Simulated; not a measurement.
# KZn7Se8, r2SCAN: a self-consistent calculation at fixed positions

Program: an electronic-structure code (development build), plane waves with its own PAW datasets. The cell is a crystal's, with a point defect. It was generated, and needn't be a real material.

## Input

Lengths are in Å, energies in eV and positions fractional. Keys for the starting density, mixing and convergence are left out.

```yaml
crystal:
  lattice:
    - [0.0, 5.70582559, 5.70582559]
    - [5.70582559, 0.0, 5.70582559]
    - [5.70582559, 5.70582559, 0.0]
  atoms:
    - { symbol: K, position: [0.0, 0.0, 0.0] }
    - { symbol: Zn, position: [0.0, 0.0, 0.5] }
    - { symbol: Zn, position: [0.0, 0.5, 0.0] }
    - { symbol: Zn, position: [0.0, 0.5, 0.5] }
    - { symbol: Zn, position: [0.5, 0.0, 0.0] }
    - { symbol: Zn, position: [0.5, 0.0, 0.5] }
    - { symbol: Zn, position: [0.5, 0.5, 0.0] }
    - { symbol: Zn, position: [0.5, 0.5, 0.5] }
    - { symbol: Se, position: [0.128481356, 0.128481356, 0.128481356], spin: 0.25 }
    - { symbol: Se, position: [0.128481356, 0.128481356, 0.614555932], spin: 0.25 }
    - { symbol: Se, position: [0.128481356, 0.614555932, 0.128481356], spin: 0.25 }
    - { symbol: Se, position: [0.125, 0.625, 0.625] }
    - { symbol: Se, position: [0.614555932, 0.128481356, 0.128481356], spin: 0.25 }
    - { symbol: Se, position: [0.625, 0.125, 0.625] }
    - { symbol: Se, position: [0.625, 0.625, 0.125] }
    - { symbol: Se, position: [0.625, 0.625, 0.625] }
kpoints:
  mp_grid: { grid: [3, 3, 3], shift: [0.0, 0.0, 0.0] }
magnetization:
  spin_polarized: true
scf:
  occupations: { method: fermi_dirac, width: 0.0661 }
hamiltonian:
  pseudopotentials: { kind: paw }
  xc: r2scan
basis:
  ecutwfc: 500
```

## Result

- Free energy: -68656.9575 eV per cell, -4291.0598 eV per atom (its zero depends on the PAW datasets)
- Energy extrapolated to zero smearing: -68656.9084 eV per cell
- Valence electrons: 221
- k-points at the start of the run: 4
- Spin: collinear

Electrons near each atom are the smooth valence density's integral over a sphere (radii in Å: K 1.40, Zn 1.40, Se 1.40). The spheres may overlap, only waves up to 11 Å⁻¹ are summed, and the values aren't ionic charges. The spin moments are the program's own, from other spheres that don't overlap.

| Atom | Electrons | Spin moment, μB |
|---|---|---|
| K 1 | 8.31 | 0.05 |
| Zn 2 | 11.29 | 0.00 |
| Zn 3 | 11.29 | 0.00 |
| Zn 4 | 11.29 | 0.00 |
| Zn 5 | 11.29 | 0.00 |
| Zn 6 | 11.29 | 0.00 |
| Zn 7 | 11.29 | 0.00 |
| Zn 8 | 11.28 | 0.00 |
| Se 9 | 15.20 | 0.12 |
| Se 10 | 15.20 | 0.12 |
| Se 11 | 15.20 | 0.12 |
| Se 12 | 15.17 | 0.01 |
| Se 13 | 15.20 | 0.12 |
| Se 14 | 15.17 | 0.01 |
| Se 15 | 15.17 | 0.01 |
| Se 16 | 15.17 | 0.01 |

Long-wave Fourier components of the smooth valence density, as its integral over the cell times exp(-iG·r), in electrons:

| h k l | d, Å | Re | Im |
|---|---|---|---|
| 0 0 1 | 6.588 | -4.48 | -1.46 |
| 0 1 0 | 6.588 | -4.48 | -1.46 |
| 1 0 0 | 6.588 | -4.48 | -1.46 |
| 1 1 1 | 6.588 | -4.48 | 1.46 |
| 0 1 1 | 5.706 | -5.75 | 0.00 |
| 1 0 1 | 5.706 | -5.75 | 0.00 |
| 1 1 0 | 5.706 | -5.75 | 0.00 |
| 0 1 -1 | 4.035 | -3.12 | 0.00 |
| 1 0 -1 | 4.035 | -3.12 | 0.00 |
| 1 1 2 | 4.035 | -3.12 | 0.00 |
| 1 2 1 | 4.035 | -3.12 | 0.00 |
| 1 -1 0 | 4.035 | -3.12 | 0.00 |
| 2 1 1 | 4.035 | -3.12 | 0.00 |
| 0 1 2 | 3.441 | -3.61 | 0.46 |

This state isn't known to be the ground state.
